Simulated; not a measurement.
# V2P2, PBE +U: a self-consistent calculation at fixed positions

Program: an electronic-structure code (development build), plane waves with its own PAW datasets. The cell is a known structure type with other elements put in, at an estimated volume. It was generated, and needn't be a real material.

## Input

Lengths are in Å, energies in eV and positions fractional. Keys for the starting density, mixing and convergence are left out.

```yaml
crystal:
  lattice:
    - [5.06443436, 2.53221718, 2.53221718]
    - [2.53221718, 5.06443436, 2.53221718]
    - [2.53221718, 2.53221718, 5.06443436]
  atoms:
    - { symbol: V, position: [0.0, 0.0, 0.0], spin: 2.0 }
    - { symbol: V, position: [0.5, 0.5, 0.5], spin: -2.0 }
    - { symbol: P, position: [0.25, 0.25, 0.25] }
    - { symbol: P, position: [0.75, 0.75, 0.75] }
kpoints:
  mp_grid: { grid: [6, 6, 6], shift: [0.5, 0.5, 0.5] }
magnetization:
  spin_polarized: true
scf:
  occupations: { method: fermi_dirac }
hamiltonian:
  pseudopotentials: { kind: paw }
  xc: pbe
  hubbard:
    projectors: all-electron-ortho-atomic
    sites: [{ species: V, l: d, u_eff: 3.35 }]
basis:
  ecutwfc: 420
```

## Result

- Free energy: -7332.5211 eV per cell, -1833.1303 eV per atom (its zero depends on the PAW datasets)
- Energy extrapolated to zero smearing: -7332.5069 eV per cell
- Valence electrons: 36
- k-points at the start of the run: 108 (the crystal's symmetry wasn't imposed)
- Spin: collinear
- Total spin moment of the cell: about 0.0 μB

Electrons near each atom are the smooth valence density's integral over a sphere (radii in Å: V 1.40, P 1.39). The spheres may overlap, only waves up to 11 Å⁻¹ are summed, and the values aren't ionic charges. The spin moments are the program's own, from other spheres that don't overlap.

| Atom | Electrons | Spin moment, μB |
|---|---|---|
| V 1 | 12.07 | 2.02 |
| V 2 | 12.07 | -2.02 |
| P 3 | 4.75 | 0.00 |
| P 4 | 4.75 | 0.00 |

Long-wave Fourier components of the smooth valence density, as the integral over the cell of the density times exp(-iG·r), in electrons:

| h k l | d, Å | Re | Im |
|---|---|---|---|
| 1 0 1 | 2.924 | 12.9 | 0.00 |
| 2 2 2 | 2.924 | 12.8 | 0.00 |
| 0 1 1 | 2.924 | 12.9 | 0.00 |
| 1 1 0 | 2.924 | 12.9 | 0.00 |
| 1 2 1 | 2.532 | 16.8 | 0.00 |
| 1 1 2 | 2.532 | 16.8 | 0.00 |
| 2 1 1 | 2.532 | 16.6 | 0.00 |
| 3 2 3 | 1.790 | 9.96 | 0.00 |
| 0 1 -1 | 1.790 | 10.1 | 0.00 |
| 1 -1 0 | 1.790 | 10.2 | 0.00 |
| 2 3 3 | 1.790 | 10.1 | 0.00 |
| 3 3 2 | 1.790 | 9.96 | 0.00 |
| 1 0 -1 | 1.790 | 10.2 | 0.00 |
| 2 3 1 | 1.527 | 8.18 | 0.00 |

This state isn't known to be the ground state.
